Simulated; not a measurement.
# LaMg3, a composed functional: a self-consistent calculation at fixed positions

Program: an electronic-structure code (development build), plane waves with its own PAW datasets. The cell matches entry 1522791 of the Crystallography Open Database, at 1.048 times its volume per atom.

## Input

Lengths are in Å, energies in eV and positions fractional. Keys for the starting density, mixing and convergence are left out.

```yaml
crystal:
  lattice:
    - [0.0, 3.80569042, 3.80569042]
    - [3.80569042, 0.0, 3.80569042]
    - [3.80569042, 3.80569042, 0.0]
  atoms:
    - { symbol: La, position: [0.0, 0.0, 0.0] }
    - { symbol: Mg, position: [0.5, 0.5, 0.5] }
    - { symbol: Mg, position: [0.25, 0.25, 0.25] }
    - { symbol: Mg, position: [0.75, 0.75, 0.75] }
kpoints:
  mp_grid: { grid: [4, 4, 4], shift: [0.0, 0.0, 0.0] }
magnetization:
  spin_polarized: false
scf:
  occupations: { method: gaussian, width: 0.0646 }
  lower_state_search: "off"
hamiltonian:
  pseudopotentials: { kind: paw }
  xc: { exchange: slater, correlation: pbe }
basis:
  ecutwfc: 420
```

## Result

- Free energy: -11679.7739 eV per cell, -2919.9435 eV per atom (its zero depends on the PAW datasets)
- Energy extrapolated to zero smearing: -11679.7724 eV per cell
- Valence electrons: 41
- k-points at the start of the run: 8
- Spin: not polarised

Electrons near each atom are the smooth valence density's integral over a sphere (radii in Å: La 1.40, Mg 1.40). The spheres may overlap, only waves up to 11 Å⁻¹ are summed, and the values aren't ionic charges.

| Atom | Electrons |
|---|---|
| La 1 | 8.21 |
| Mg 2 | 8.80 |
| Mg 3 | 8.89 |
| Mg 4 | 8.89 |

Long-wave Fourier components of the smooth valence density, as its integral over the cell times exp(-iG·r), in electrons:

| h k l | d, Å | Re | Im |
|---|---|---|---|
| 0 0 1 | 4.394 | -1.73 | 0.00 |
| 0 1 0 | 4.394 | -1.73 | 0.00 |
| 1 0 0 | 4.394 | -1.73 | 0.00 |
| 1 1 1 | 4.394 | -1.73 | 0.00 |
| 0 1 1 | 3.806 | -2.28 | 0.00 |
| 1 0 1 | 3.806 | -2.28 | 0.00 |
| 1 1 0 | 3.806 | -2.28 | 0.00 |
| 0 1 -1 | 2.691 | 23.3 | 0.00 |
| 1 0 -1 | 2.691 | 23.3 | 0.00 |
| 1 1 2 | 2.691 | 23.3 | 0.00 |
| 1 2 1 | 2.691 | 23.3 | 0.00 |
| 1 -1 0 | 2.691 | 23.3 | 0.00 |
| 2 1 1 | 2.691 | 23.3 | 0.00 |
| 0 1 2 | 2.295 | -3.93 | 0.00 |

This state isn't known to be the ground state.
